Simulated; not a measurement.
# Ni5Eu, r2SCAN +U: a self-consistent calculation at fixed positions

Program: an electronic-structure code (development build), plane waves with its own PAW datasets. The cell matches entry 1525029 of the Crystallography Open Database, at 1.049 times its volume per atom.

## Input

Lengths are in Å, energies in eV and positions fractional. Keys for the starting density, mixing and convergence are left out.

```yaml
crystal:
  lattice:
    - [4.98440107, 0.0, 0.0]
    - [-2.49220054, 4.31661327, 0.0]
    - [0.0, 0.0, 4.01190937]
  atoms:
    - { symbol: Ni, position: [0.5, 0.0, 0.5], spin: 2.0 }
    - { symbol: Ni, position: [0.5, 0.5, 0.5], spin: 2.0 }
    - { symbol: Ni, position: [0.0, 0.5, 0.5], spin: 2.0 }
    - { symbol: Eu, position: [0.0, 0.0, 0.0], spin: 7.0 }
    - { symbol: Ni, position: [0.3333, 0.6667, 0.0], spin: 2.0 }
    - { symbol: Ni, position: [0.6666, 0.3333, 0.0], spin: 2.0 }
kpoints:
  mp_grid: { grid: [4, 4, 5], shift: [0.0, 0.0, 0.5] }
magnetization:
  spin_polarized: true
scf:
  occupations: { method: fermi_dirac }
hamiltonian:
  pseudopotentials: { kind: paw }
  xc: r2scan
  hubbard:
    projectors: all-electron-ortho-atomic
    sites: [{ species: Ni, l: d, u_eff: 5.6 }]
basis:
  ecutwfc: 500
```

## Result

- Free energy: -37997.9476 eV per cell, -6332.9913 eV per atom (its zero depends on the PAW datasets)
- Energy extrapolated to zero smearing: -37997.8970 eV per cell
- Valence electrons: 107
- k-points at the start of the run: 42 (the crystal's symmetry wasn't imposed)
- Spin: collinear
- Total spin moment of the cell: about 2.6 μB

Electrons near each atom are the smooth valence density's integral over a sphere (radii in Å: Ni 1.38, Eu 1.40). The spheres may overlap, only waves up to 11 Å⁻¹ are summed, and the values aren't ionic charges. The spin moments are the program's own, from other spheres that don't overlap.

| Atom | Electrons | Spin moment, μB |
|---|---|---|
| Ni 1 | 17.84 | -0.95 |
| Ni 2 | 17.85 | -0.95 |
| Ni 3 | 17.85 | -0.95 |
| Eu 4 | 14.89 | 6.75 |
| Ni 5 | 17.79 | -0.97 |
| Ni 6 | 17.79 | -0.97 |

Long-wave Fourier components of the smooth valence density, as its integral over the cell times exp(-iG·r), in electrons:

| h k l | d, Å | Re | Im |
|---|---|---|---|
| 1 -1 0 | 4.317 | -18.7 | 0.00 |
| 1 0 0 | 4.317 | -18.7 | 0.00 |
| 0 1 0 | 4.317 | -18.7 | 0.00 |
| 0 0 1 | 4.012 | -3.21 | 0.00 |
| 1 -1 1 | 2.939 | 9.59 | 0.00 |
| 1 -1 -1 | 2.939 | 9.59 | 0.00 |
| 1 0 1 | 2.939 | 9.52 | 0.00 |
| 1 0 -1 | 2.939 | 9.52 | 0.00 |
| 0 1 1 | 2.939 | 9.53 | 0.00 |
| 0 1 -1 | 2.939 | 9.53 | 0.00 |
| 2 -1 0 | 2.492 | 20.3 | 0.02 |
| 1 -2 0 | 2.492 | 20.3 | 0.01 |
| 1 1 0 | 2.492 | 20.7 | 0.01 |
| 2 -2 0 | 2.158 | 29.5 | -0.01 |

A later search on this cell and these settings reached a state 18 meV per atom lower, so the state above isn't the ground state.
